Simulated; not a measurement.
# Ru2SiMn3Ho3, a composed functional: a self-consistent calculation at fixed positions

Program: an electronic-structure code (development build), plane waves with its own PAW datasets. The cell is a known structure type with other elements put in, at an estimated volume. It was generated, and needn't be a real material.

## Input

Lengths are in Å, energies in eV and positions fractional. Keys for the starting density, mixing and convergence are left out.

```yaml
crystal:
  lattice:
    - [3.45832994, 5.99000309, 0.0]
    - [-3.45832994, 5.99000309, 0.0]
    - [0.0, 0.0, 4.22231074]
  atoms:
    - { symbol: Ru, position: [0.3333, 0.3334, 0.0] }
    - { symbol: Ru, position: [0.6667, 0.6666, 0.0] }
    - { symbol: Si, position: [0.0, 0.0, 0.5] }
    - { symbol: Mn, position: [0.237, 0.763, 0.0] }
    - { symbol: Mn, position: [0.763, 0.0, 0.0] }
    - { symbol: Mn, position: [0.0, 0.237, 0.0] }
    - { symbol: Ho, position: [0.567, 0.433, 0.5] }
    - { symbol: Ho, position: [0.433, 0.0, 0.5] }
    - { symbol: Ho, position: [0.0, 0.567, 0.5] }
kpoints:
  mp_grid: { grid: [3, 3, 4], shift: [0.0, 0.0, 0.5] }
magnetization:
  spin_polarized: false
scf:
  occupations: { method: fermi_dirac }
  lower_state_search: "off"
hamiltonian:
  pseudopotentials: { kind: paw }
  xc: { exchange: pbe, correlation: lda }
basis:
  ecutwfc: 420
```

## Result

- Free energy: -58465.0814 eV per cell, -6496.1202 eV per atom (its zero depends on the PAW datasets)
- Energy extrapolated to zero smearing: -58463.9372 eV per cell
- Valence electrons: 144
- k-points at the start of the run: 8
- Spin: not polarised

Electrons near each atom are the smooth valence density's integral over a sphere (radii in Å: Ru 1.40, Si 1.40, Mn 1.40, Ho 1.40). The spheres may overlap, only waves up to 11 Å⁻¹ are summed, and the values aren't ionic charges.

| Atom | Electrons |
|---|---|
| Ru 1 | 15.15 |
| Ru 2 | 15.15 |
| Si 3 | 3.33 |
| Mn 4 | 14.33 |
| Mn 5 | 14.33 |
| Mn 6 | 14.33 |
| Ho 7 | 19.04 |
| Ho 8 | 19.04 |
| Ho 9 | 19.04 |

Long-wave Fourier components of the smooth valence density, as its integral over the cell times exp(-iG·r), in electrons:

| h k l | d, Å | Re | Im |
|---|---|---|---|
| 0 1 0 | 5.990 | -10.5 | 0.00 |
| 1 0 0 | 5.990 | -10.5 | 0.00 |
| 1 1 0 | 5.990 | -10.5 | 0.00 |
| 0 0 1 | 4.222 | 10.3 | 0.00 |
| 1 -1 0 | 3.458 | -3.14 | -2.58 |
| 1 2 0 | 3.458 | -3.14 | -2.58 |
| 2 1 0 | 3.458 | -3.14 | 2.58 |
| 0 1 1 | 3.451 | 12.9 | 0.00 |
| 0 1 -1 | 3.451 | 12.9 | 0.00 |
| 1 0 1 | 3.451 | 12.9 | 0.00 |
| 1 0 -1 | 3.451 | 12.9 | 0.00 |
| 1 1 1 | 3.451 | 12.9 | 0.00 |
| 1 1 -1 | 3.451 | 12.9 | 0.00 |
| 0 2 0 | 2.995 | 13.0 | 0.00 |

This state isn't known to be the ground state.
